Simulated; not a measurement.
# CdGe, a composed functional: a self-consistent calculation at fixed positions

Program: an electronic-structure code (development build), plane waves with its own PAW datasets. The cell is a known structure type with other elements put in, at an estimated volume, with no exact symmetry. It was generated, and needn't be a real material.

## Input

Lengths are in Å, energies in eV and positions fractional. Keys for the starting density, mixing and convergence are left out.

```yaml
crystal:
  lattice:
    - [-0.06102779, 2.76247562, 2.79656227]
    - [2.79414943, -0.07260411, 2.8081376]
    - [2.76460641, 2.74450991, -0.04306208]
  atoms:
    - { symbol: Cd, position: [0.044448, 0.996548, 0.001616] }
    - { symbol: Ge, position: [0.236045, 0.300097, 0.249282] }
kpoints:
  mp_grid: { grid: [6, 6, 6], shift: [0.5, 0.5, 0.0] }
magnetization:
  spin_polarized: false
scf:
  occupations: { method: cold, width: 0.0387 }
  lower_state_search: "off"
hamiltonian:
  pseudopotentials: { kind: paw }
  xc: { exchange: { pbe: 0.34, rpw86: 0.66 }, correlation: lyp }
basis:
  ecutwfc: 420
```

## Result

- Free energy: -12596.0230 eV per cell, -6298.0115 eV per atom (its zero depends on the PAW datasets)
- Energy extrapolated to zero smearing: -12596.0229 eV per cell
- Valence electrons: 34
- k-points at the start of the run: 108
- Spin: not polarised

Electrons near each atom are the smooth valence density's integral over a sphere (radii in Å: Cd 1.40, Ge 1.40). The spheres may overlap, only waves up to 11 Å⁻¹ are summed, and the values aren't ionic charges.

| Atom | Electrons |
|---|---|
| Cd 1 | 19.19 |
| Ge 2 | 13.20 |

Long-wave Fourier components of the smooth valence density, as its integral over the cell times exp(-iG·r), in electrons:

| h k l | d, Å | Re | Im |
|---|---|---|---|
| 0 1 0 | 3.286 | 11.1 | -9.34 |
| 1 0 0 | 3.268 | 14.5 | -14.0 |
| 0 0 1 | 3.239 | 14.2 | -10.2 |
| 1 1 1 | 3.174 | 15.6 | 6.05 |
| 1 1 0 | 2.823 | 3.35 | -1.18 |
| 0 1 1 | 2.809 | 3.95 | 2.99 |
| 1 0 1 | 2.788 | 2.98 | -4.50 |
| 1 -1 0 | 2.012 | 15.6 | 0.13 |
| 0 1 -1 | 2.004 | 16.1 | -1.99 |
| 1 0 -1 | 2.003 | 16.2 | -1.84 |
| 1 2 1 | 1.980 | 15.0 | -5.90 |
| 2 1 1 | 1.965 | 14.8 | -5.65 |
| 1 1 2 | 1.947 | 15.5 | -3.98 |
| 1 -1 -1 | 1.711 | 4.54 | 3.74 |

This state isn't known to be the ground state.
